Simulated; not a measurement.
# O8I4Bi4Ba4, PBE: a self-consistent calculation at fixed positions

Program: an electronic-structure code (development build), plane waves with its own PAW datasets. The cell is strained, with displaced atoms. It was generated, and needn't be a real material.

## Input

Lengths are in Å, energies in eV and positions fractional. Keys for the starting density, mixing and convergence are left out.

```yaml
crystal:
  lattice:
    - [6.202657, 0.021023, -0.012574]
    - [3.076963, -7.157979, -0.033603]
    - [0.0242, -0.045359, -11.853465]
  atoms:
    - { symbol: O, position: [0.235842, 0.998211, 0.993745] }
    - { symbol: O, position: [0.241231, 0.018276, 0.504101] }
    - { symbol: O, position: [0.751056, 0.99533, 0.255161] }
    - { symbol: O, position: [0.750192, 0.019718, 0.756255] }
    - { symbol: O, position: [0.755449, 0.013791, 0.01756] }
    - { symbol: O, position: [0.784919, 0.979537, 0.492665] }
    - { symbol: O, position: [0.260239, 0.98252, 0.256134] }
    - { symbol: O, position: [0.232706, 0.999468, 0.756409] }
    - { symbol: I, position: [0.741269, 0.494934, 0.386484] }
    - { symbol: I, position: [0.74032, 0.498666, 0.874923] }
    - { symbol: I, position: [0.245433, 0.498683, 0.124188] }
    - { symbol: I, position: [0.273184, 0.500082, 0.620312] }
    - { symbol: Bi, position: [0.067396, 0.861559, 0.375496] }
    - { symbol: Bi, position: [0.075848, 0.84968, 0.887779] }
    - { symbol: Bi, position: [0.952917, 0.129507, 0.121043] }
    - { symbol: Bi, position: [0.921187, 0.158296, 0.614813] }
    - { symbol: Ba, position: [0.391914, 0.212483, 0.379101] }
    - { symbol: Ba, position: [0.41826, 0.207108, 0.873117] }
    - { symbol: Ba, position: [0.61388, 0.779763, 0.106794] }
    - { symbol: Ba, position: [0.623236, 0.773076, 0.623915] }
kpoints:
  mp_grid: { grid: [3, 3, 2], shift: [0.5, 0.0, 0.5] }
magnetization:
  spin_polarized: false
scf:
  occupations: { method: fermi_dirac }
  lower_state_search: "off"
hamiltonian:
  pseudopotentials: { kind: paw }
  xc: pbe
basis:
  ecutwfc: 420
```

## Result

- Free energy: -107990.2376 eV per cell, -5399.5119 eV per atom (its zero depends on the PAW datasets)
- Energy extrapolated to zero smearing: -107990.2376 eV per cell
- Valence electrons: 216
- k-points at the start of the run: 9
- Spin: not polarised

Electrons near each atom are the smooth valence density's integral over a sphere (radii in Å: O 0.95, I 1.40, Bi 1.40, Ba 1.40). The spheres may overlap, only waves up to 11 Å⁻¹ are summed, and the values aren't ionic charges.

| Atom | Electrons |
|---|---|
| O 1 | 5.63 |
| O 2 | 5.58 |
| O 3 | 5.54 |
| O 4 | 5.55 |
| O 5 | 5.62 |
| O 6 | 5.61 |
| O 7 | 5.56 |
| O 8 | 5.52 |
| I 9 | 15.13 |
| I 10 | 15.14 |
| I 11 | 15.13 |
| I 12 | 15.14 |
| Bi 13 | 12.70 |
| Bi 14 | 12.60 |
| Bi 15 | 12.67 |
| Bi 16 | 12.55 |
| Ba 17 | 7.38 |
| Ba 18 | 7.40 |
| Ba 19 | 7.37 |
| Ba 20 | 7.34 |

Long-wave Fourier components of the smooth valence density, as the integral over the cell of the density times exp(-iG·r), in electrons:

| h k l | d, Å | Re | Im |
|---|---|---|---|
| 0 0 1 | 11.853 | -0.34 | -0.21 |
| 0 1 0 | 7.168 | 23.6 | -0.62 |
| 0 1 1 | 6.155 | 3.97 | -0.76 |
| 0 1 -1 | 6.113 | 0.86 | 5.72 |
| 0 0 2 | 5.927 | 8.96 | 1.22 |
| 1 0 0 | 5.707 | 20.8 | 0.43 |
| 1 1 0 | 5.678 | 27.5 | -0.49 |
| 1 0 1 | 5.143 | -1.31 | -5.21 |
| 1 0 -1 | 5.140 | 2.98 | 1.50 |
| 1 1 1 | 5.135 | 1.21 | 2.72 |
| 1 1 -1 | 5.108 | -2.57 | -0.69 |
| 0 1 2 | 4.585 | -11.1 | 2.87 |
| 0 1 -2 | 4.551 | 9.70 | -1.56 |
| 1 1 2 | 4.114 | 20.9 | -0.49 |

This state isn't known to be the ground state.
